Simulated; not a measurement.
# Ir2V6, revPBE: a self-consistent calculation at fixed positions

Program: an electronic-structure code (development build), plane waves with its own PAW datasets. The cell matches entry 1523683 of the Crystallography Open Database, at 1.004 times its volume per atom.

## Input

Lengths are in Å, energies in eV and positions fractional. Keys for the starting density, mixing and convergence are left out.

```yaml
crystal:
  lattice:
    - [4.79200187, 0.0, 0.0]
    - [0.0, 4.79200187, 0.0]
    - [0.0, 0.0, 4.79200187]
  atoms:
    - { symbol: Ir, position: [0.0, 0.0, 0.0] }
    - { symbol: Ir, position: [0.5, 0.5, 0.5] }
    - { symbol: V, position: [0.25, 0.0, 0.5] }
    - { symbol: V, position: [0.5, 0.75, 0.0] }
    - { symbol: V, position: [0.75, 0.0, 0.5] }
    - { symbol: V, position: [0.5, 0.25, 0.0] }
    - { symbol: V, position: [0.0, 0.5, 0.75] }
    - { symbol: V, position: [0.0, 0.5, 0.25] }
kpoints:
  mp_grid: { grid: [4, 4, 4], shift: [0.5, 0.5, 0.5] }
magnetization:
  spin_polarized: false
scf:
  occupations: { method: fermi_dirac }
  lower_state_search: "off"
hamiltonian:
  pseudopotentials: { kind: paw }
  xc: revpbe
basis:
  ecutwfc: 420
```

## Result

- Free energy: -41387.1357 eV per cell, -5173.3920 eV per atom (its zero depends on the PAW datasets)
- Energy extrapolated to zero smearing: -41387.0218 eV per cell
- Valence electrons: 112
- k-points at the start of the run: 4
- Spin: not polarised

Electrons near each atom are the smooth valence density's integral over a sphere (radii in Å: Ir 1.40, V 1.40). The spheres may overlap, only waves up to 11 Å⁻¹ are summed, and the values aren't ionic charges.

| Atom | Electrons |
|---|---|
| Ir 1 | 16.22 |
| Ir 2 | 16.22 |
| V 3 | 12.52 |
| V 4 | 12.52 |
| V 5 | 12.52 |
| V 6 | 12.52 |
| V 7 | 12.52 |
| V 8 | 12.52 |

Long-wave Fourier components of the smooth valence density, as its integral over the cell times exp(-iG·r), in electrons:

| h k l | d, Å | Re | Im |
|---|---|---|---|
| 0 1 1 | 3.389 | 3.97 | 0.00 |
| 0 1 -1 | 3.389 | 3.97 | 0.00 |
| 1 0 1 | 3.389 | 3.97 | 0.00 |
| 1 0 -1 | 3.389 | 3.97 | 0.00 |
| 1 1 0 | 3.389 | 3.97 | 0.00 |
| 1 -1 0 | 3.389 | 3.97 | 0.00 |
| 0 0 2 | 2.396 | 29.1 | 0.00 |
| 0 2 0 | 2.396 | 29.1 | 0.00 |
| 2 0 0 | 2.396 | 29.1 | 0.00 |
| 0 1 2 | 2.143 | 24.4 | 0.00 |
| 0 1 -2 | 2.143 | 24.4 | 0.00 |
| 0 2 1 | 2.143 | -24.4 | 0.00 |
| 0 2 -1 | 2.143 | -24.4 | 0.00 |
| 1 0 2 | 2.143 | -24.4 | 0.00 |

This state isn't known to be the ground state.
